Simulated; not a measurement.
# NbKO3, a composed functional: a self-consistent calculation at fixed positions

Program: an electronic-structure code (development build), plane waves with its own PAW datasets. The cell is strained, with displaced atoms. It was generated, and needn't be a real material.

## Input

Lengths are in Å, energies in eV and positions fractional. Keys for the starting density, mixing and convergence are left out.

```yaml
crystal:
  lattice:
    - [-2.927547, 0.026602, 2.87971]
    - [0.044381, -4.01302, 0.007266]
    - [2.888391, -0.037068, 2.840712]
  atoms:
    - { symbol: Nb, position: [0.009064, 0.976433, 0.016534] }
    - { symbol: K, position: [0.501723, 0.516921, 0.523086] }
    - { symbol: O, position: [0.044371, 0.50022, 0.056022] }
    - { symbol: O, position: [0.047809, 0.976606, 0.558202] }
    - { symbol: O, position: [0.54065, 0.990002, 0.051799] }
kpoints:
  mp_grid: { grid: [3, 3, 3], shift: [0, 0, 0] }
magnetization:
  spin_polarized: false
scf:
  occupations: { method: fermi_dirac }
hamiltonian:
  pseudopotentials: { kind: paw }
  xc: { preset: r2scan0, exx: 0.263 }
basis:
  ecutwfc: 500
```

## Result

The hybrid ran on the mesh above. Its free energy and density were then corrected to a 5×5×5 mesh, by adding the change that an r2SCAN run showed between the two meshes.

- Free energy: -7815.2477 eV per cell, -1563.0495 eV per atom (its zero depends on the PAW datasets)
- Valence electrons: 40
- k-points at the start of the run: 14
- Spin: not polarised

Electrons near each atom are the smooth valence density's integral over a sphere (radii in Å: Nb 1.40, K 1.40, O 0.95). The spheres may overlap, only waves up to 11 Å⁻¹ are summed, and the values aren't ionic charges.

| Atom | Electrons |
|---|---|
| Nb 1 | 11.79 |
| K 2 | 7.91 |
| O 3 | 5.80 |
| O 4 | 5.81 |
| O 5 | 5.77 |

Long-wave Fourier components of the smooth valence density, as the integral over the cell of the density times exp(-iG·r), in electrons:

| h k l | d, Å | Re | Im |
|---|---|---|---|
| 1 0 0 | 4.106 | 7.11 | -2.06 |
| 0 0 1 | 4.050 | 7.14 | -1.54 |
| 0 1 0 | 4.012 | 7.18 | 3.03 |
| 1 0 -1 | 2.907 | 6.66 | 0.67 |
| 1 -1 0 | 2.888 | 6.45 | -0.10 |
| 0 1 1 | 2.877 | 6.70 | 0.49 |
| 1 0 1 | 2.860 | 7.32 | 0.88 |
| 1 1 0 | 2.851 | 6.70 | 1.46 |
| 0 1 -1 | 2.825 | 6.79 | -0.31 |
| 1 -1 -1 | 2.379 | -10.2 | -1.46 |
| 1 1 1 | 2.333 | -8.22 | 6.84 |
| 1 1 -1 | 2.330 | -10.0 | -0.70 |
| 1 -1 1 | 2.325 | -7.64 | 5.81 |
| 2 0 0 | 2.053 | 15.0 | -5.58 |

This state isn't known to be the ground state.
